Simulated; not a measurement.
# CrO4In2, r2SCAN +U: a self-consistent calculation at fixed positions

Program: an electronic-structure code (development build), plane waves with its own PAW datasets. The cell is a known structure type with other elements put in, at an estimated volume. It was generated, and needn't be a real material.

## Input

Lengths are in Å, energies in eV and positions fractional. Keys for the starting density, mixing and convergence are left out.

```yaml
crystal:
  lattice:
    - [0.0, 3.94534212, 0.0]
    - [3.94534212, 0.0, 0.0]
    - [1.97267056, 1.97267056, -6.02220439]
  atoms:
    - { symbol: Cr, position: [0.0, 0.0, 0.0] }
    - { symbol: O, position: [0.5, 0.0, 0.0] }
    - { symbol: O, position: [0.0, 0.5, 0.0] }
    - { symbol: In, position: [0.3529, 0.3529, 0.2942] }
    - { symbol: In, position: [0.6471, 0.6471, 0.7058] }
    - { symbol: O, position: [0.75, 0.25, 0.5] }
    - { symbol: O, position: [0.25, 0.75, 0.5] }
kpoints:
  mp_grid: { grid: [5, 5, 3], shift: [0.5, 0.5, 0.0] }
magnetization:
  spin_polarized: true
scf:
  occupations: { method: gaussian, width: 0.0344 }
hamiltonian:
  pseudopotentials: { kind: paw }
  xc: r2scan
  hubbard:
    projectors: atomic
    sites: [{ species: Cr, l: d, u: 1.94, j: 0.5 }]
basis:
  ecutwfc: 500
```

## Result

- Free energy: -16879.7200 eV per cell, -2411.3886 eV per atom (its zero depends on the PAW datasets)
- Energy extrapolated to zero smearing: -16879.7190 eV per cell
- Valence electrons: 64
- k-points at the start of the run: 24
- Spin: collinear
- Total spin moment of the cell: about 3.8 μB

Electrons near each atom are the smooth valence density's integral over a sphere (radii in Å: Cr 1.40, O 0.95, In 1.40). The spheres may overlap, only waves up to 11 Å⁻¹ are summed, and the values aren't ionic charges. The spin moments are the program's own, from other spheres that don't overlap.

| Atom | Electrons | Spin moment, μB |
|---|---|---|
| Cr 1 | 13.71 | 2.88 |
| O 2 | 5.69 | -0.01 |
| O 3 | 5.69 | -0.01 |
| In 4 | 11.13 | 0.00 |
| In 5 | 11.13 | 0.00 |
| O 6 | 5.60 | 0.03 |
| O 7 | 5.60 | 0.03 |

Eigenvalues of the Hubbard occupation matrices (spin up; spin down):

- Cr 1 3d: 0.43 0.91 0.97 0.97 0.97; 0.11 0.13 0.13 0.18 0.38

Long-wave Fourier components of the smooth valence density, as its integral over the cell times exp(-iG·r), in electrons:

| h k l | d, Å | Re | Im |
|---|---|---|---|
| 0 0 1 | 6.022 | 6.24 | 0.00 |
| 0 1 0 | 3.749 | -0.06 | 0.00 |
| 0 1 1 | 3.749 | -0.06 | 0.00 |
| 1 0 0 | 3.749 | -0.06 | 0.00 |
| 1 0 1 | 3.749 | -0.06 | 0.00 |
| 0 0 2 | 3.011 | 14.8 | 0.00 |
| 0 1 2 | 2.814 | 22.2 | 0.00 |
| 0 1 -1 | 2.814 | 22.2 | 0.00 |
| 1 0 2 | 2.814 | 22.2 | 0.00 |
| 1 0 -1 | 2.814 | 22.2 | 0.00 |
| 1 1 1 | 2.790 | 5.73 | 0.00 |
| 1 -1 0 | 2.790 | 5.73 | 0.00 |
| 1 1 2 | 2.531 | 4.80 | 0.00 |
| 1 -1 1 | 2.531 | 4.80 | 0.00 |

This state isn't known to be the ground state.
